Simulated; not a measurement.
# NbCrF5, PBEsol: a self-consistent calculation at fixed positions

Program: an electronic-structure code (development build), plane waves with its own PAW datasets. The cell is a crystal's, with a point defect. It was generated, and needn't be a real material.

## Input

Lengths are in Å, energies in eV and positions fractional. Keys for the starting density, mixing and convergence are left out.

```yaml
crystal:
  lattice:
    - [0.002836, 5.764413, 0.08649]
    - [5.576993, 0.002836, 0.061304]
    - [2.743147, 2.817643, -4.337525]
  atoms:
    - { symbol: Nb, position: [0.022156, 0.981965, 0.011643] }
    - { symbol: Cr, position: [0.461984, 0.488102, 0.033236] }
    - { symbol: F, position: [0.270924, 0.238828, 0.985375] }
    - { symbol: F, position: [0.26567, 0.758994, 0.971656] }
    - { symbol: F, position: [0.727694, 0.267827, 0.979786] }
    - { symbol: F, position: [0.210836, 0.243095, 0.571381] }
    - { symbol: F, position: [0.761383, 0.771296, 0.463592] }
kpoints:
  mp_grid: { grid: [4, 4, 4], shift: [0.5, 0.0, 0.5] }
magnetization:
  spin_polarized: false
scf:
  occupations: { method: gaussian, width: 0.0268 }
  lower_state_search: "off"
hamiltonian:
  pseudopotentials: { kind: paw }
  xc: pbesol
basis:
  ecutwfc: 420
```

## Result

- Free energy: -11844.7146 eV per cell, -1692.1021 eV per atom (its zero depends on the PAW datasets)
- Energy extrapolated to zero smearing: -11844.7107 eV per cell
- Valence electrons: 62
- k-points at the start of the run: 32
- Spin: not polarised

Electrons near each atom are the smooth valence density's integral over a sphere (radii in Å: Nb 1.40, Cr 1.40, F 0.96). The spheres may overlap, only waves up to 11 Å⁻¹ are summed, and the values aren't ionic charges.

| Atom | Electrons |
|---|---|
| Nb 1 | 11.73 |
| Cr 2 | 13.36 |
| F 3 | 6.74 |
| F 4 | 6.79 |
| F 5 | 6.67 |
| F 6 | 6.69 |
| F 7 | 6.67 |

Long-wave Fourier components of the smooth valence density, as its integral over the cell times exp(-iG·r), in electrons:

| h k l | d, Å | Re | Im |
|---|---|---|---|
| 1 0 0 | 4.891 | -2.15 | -10.1 |
| 0 1 0 | 4.760 | -0.84 | -6.25 |
| 1 0 1 | 4.759 | -1.45 | -8.84 |
| 0 1 1 | 4.668 | 1.48 | -5.00 |
| 0 0 1 | 4.409 | 26.8 | 0.86 |
| 1 1 1 | 4.008 | 37.4 | 0.34 |
| 1 -1 0 | 4.006 | 24.9 | -1.25 |
| 1 1 0 | 3.021 | 10.4 | 1.92 |
| 1 -1 -1 | 2.973 | 0.03 | -1.26 |
| 1 -1 1 | 2.957 | 0.06 | -6.12 |
| 1 1 2 | 2.914 | 11.0 | 1.51 |
| 2 0 1 | 2.881 | 9.87 | -0.29 |
| 0 2 1 | 2.788 | 9.60 | -2.66 |
| 1 0 -1 | 2.651 | -9.25 | -9.89 |

This state isn't known to be the ground state.
